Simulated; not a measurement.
# Br3NLi6, a composed functional: a self-consistent calculation at fixed positions

Program: an electronic-structure code (development build), plane waves with its own PAW datasets. The cell is disordered. It was generated, and needn't be a real material.

## Input

Lengths are in Å, energies in eV and positions fractional. Keys for the starting density, mixing and convergence are left out.

```yaml
crystal:
  lattice:
    - [5.955736, 0.70457, 1.245976]
    - [-0.626863, 5.089655, 0.902052]
    - [0.114921, -0.477643, 6.017691]
  atoms:
    - { symbol: Br, position: [0.756792, 0.504482, 0.233192] }
    - { symbol: Br, position: [0.599185, 0.191235, 0.921638] }
    - { symbol: Br, position: [0.840388, 0.030656, 0.298447] }
    - { symbol: "N", position: [0.649865, 0.74325, 0.584228] }
    - { symbol: Li, position: [0.048958, 0.330461, 0.869243] }
    - { symbol: Li, position: [0.231879, 0.285484, 0.243015] }
    - { symbol: Li, position: [0.434789, 0.841748, 0.306203] }
    - { symbol: Li, position: [0.368519, 0.675671, 0.907252] }
    - { symbol: Li, position: [0.031295, 0.643504, 0.493337] }
    - { symbol: Li, position: [0.936387, 0.840089, 0.89298] }
kpoints:
  mp_grid: { grid: [3, 4, 3], shift: [0.5, 0.0, 0.0] }
magnetization:
  spin_polarized: false
scf:
  occupations: { method: fermi_dirac, width: 0.0335 }
  lower_state_search: "off"
hamiltonian:
  pseudopotentials: { kind: paw }
  xc:
    exchange: { pbe: { weight: 1.0, kappa: 1.23, mu: 0.2484 } }
    correlation: lyp
basis:
  ecutwfc: 420
```

## Result

- Free energy: -10031.6924 eV per cell, -1003.1692 eV per atom (its zero depends on the PAW datasets)
- Energy extrapolated to zero smearing: -10031.6820 eV per cell
- Valence electrons: 44
- k-points at the start of the run: 19
- Spin: not polarised

Electrons near each atom are the smooth valence density's integral over a sphere (radii in Å: Br 1.40, N 1.02, Li 1.40). The spheres may overlap, only waves up to 11 Å⁻¹ are summed, and the values aren't ionic charges.

| Atom | Electrons |
|---|---|
| Br 1 | 6.22 |
| Br 2 | 6.13 |
| Br 3 | 6.22 |
| N 4 | 4.43 |
| Li 5 | 2.54 |
| Li 6 | 2.53 |
| Li 7 | 2.63 |
| Li 8 | 2.53 |
| Li 9 | 2.71 |
| Li 10 | 2.62 |

Long-wave Fourier components of the smooth valence density, as its integral over the cell times exp(-iG·r), in electrons:

| h k l | d, Å | Re | Im |
|---|---|---|---|
| 1 0 0 | 5.986 | -0.68 | 11.8 |
| 0 0 1 | 5.877 | 2.27 | -5.93 |
| 0 1 0 | 5.184 | -0.21 | 2.57 |
| 1 0 1 | 4.719 | 1.71 | -4.12 |
| 0 1 1 | 4.071 | -1.83 | -7.79 |
| 1 1 0 | 3.940 | -2.01 | 0.69 |
| 1 -1 0 | 3.897 | 0.34 | 2.92 |
| 1 0 -1 | 3.812 | -3.68 | 0.15 |
| 0 1 -1 | 3.727 | 2.16 | -6.85 |
| 1 1 1 | 3.637 | 1.17 | 2.35 |
| 1 -1 1 | 3.358 | -3.59 | -2.98 |
| 1 -1 -1 | 3.148 | -2.19 | -0.94 |
| 1 1 -1 | 3.000 | 6.35 | 3.11 |
| 2 0 0 | 2.993 | -0.28 | -0.84 |

This state isn't known to be the ground state.
